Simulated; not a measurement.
# NaIRb2Te6, r2SCAN: a self-consistent calculation at fixed positions

Program: an electronic-structure code (development build), plane waves with its own PAW datasets. The cell is a known structure type with other elements put in, then strained and with its atoms displaced. It was generated, and needn't be a real material.

## Input

Lengths are in Å, energies in eV and positions fractional. Keys for the starting density, mixing and convergence are left out.

```yaml
crystal:
  lattice:
    - [-0.176249, 5.279135, 5.302343]
    - [5.0718, -0.186844, 5.312939]
    - [5.050534, 5.268464, -0.165578]
  atoms:
    - { symbol: Na, position: [0.485042, 0.519341, 0.499361] }
    - { symbol: I, position: [0.994482, 0.961752, 0.025862] }
    - { symbol: Rb, position: [0.302357, 0.241701, 0.235907] }
    - { symbol: Rb, position: [0.75148, 0.764226, 0.757911] }
    - { symbol: Te, position: [0.735504, 0.260834, 0.237945] }
    - { symbol: Te, position: [0.263885, 0.727265, 0.234988] }
    - { symbol: Te, position: [0.268008, 0.745709, 0.7761] }
    - { symbol: Te, position: [0.820469, 0.254788, 0.724341] }
    - { symbol: Te, position: [0.194283, 0.245955, 0.789567] }
    - { symbol: Te, position: [0.756544, 0.759467, 0.258319] }
kpoints:
  mp_grid: { grid: [3, 3, 3], shift: [0.5, 0.0, 0.0] }
magnetization:
  spin_polarized: false
scf:
  occupations: { method: fermi_dirac }
  lower_state_search: "off"
hamiltonian:
  pseudopotentials: { kind: paw }
  xc: r2scan
basis:
  ecutwfc: 500
```

## Result

- Free energy: -57536.3863 eV per cell, -5753.6386 eV per atom (its zero depends on the PAW datasets)
- Energy extrapolated to zero smearing: -57536.2801 eV per cell
- Valence electrons: 140
- k-points at the start of the run: 14
- Spin: not polarised

Electrons near each atom are the smooth valence density's integral over a sphere (radii in Å: Na 1.40, I 1.40, Rb 1.40, Te 1.40). The spheres may overlap, only waves up to 11 Å⁻¹ are summed, and the values aren't ionic charges.

| Atom | Electrons |
|---|---|
| Na 1 | 8.67 |
| I 2 | 15.75 |
| Rb 3 | 7.50 |
| Rb 4 | 7.48 |
| Te 5 | 14.21 |
| Te 6 | 14.26 |
| Te 7 | 14.35 |
| Te 8 | 14.16 |
| Te 9 | 14.18 |
| Te 10 | 14.41 |

Long-wave Fourier components of the smooth valence density, as its integral over the cell times exp(-iG·r), in electrons:

| h k l | d, Å | Re | Im |
|---|---|---|---|
| 0 1 0 | 6.198 | 4.54 | 4.34 |
| 1 0 0 | 6.190 | 11.4 | -0.31 |
| 0 0 1 | 6.164 | 12.3 | -3.16 |
| 1 1 1 | 5.915 | 21.3 | 0.80 |
| 1 1 0 | 5.386 | 34.0 | -3.60 |
| 1 0 1 | 5.362 | 34.6 | 3.31 |
| 0 1 1 | 5.145 | 33.5 | 2.26 |
| 0 1 -1 | 3.866 | 6.58 | 2.52 |
| 1 -1 0 | 3.785 | 7.19 | 8.19 |
| 1 0 -1 | 3.778 | 6.19 | -14.5 |
| 2 1 1 | 3.738 | 9.65 | 0.94 |
| 1 2 1 | 3.665 | 5.56 | 3.26 |
| 1 1 2 | 3.643 | 8.09 | -4.26 |
| 1 1 -1 | 3.279 | -9.27 | 4.91 |

This state isn't known to be the ground state.
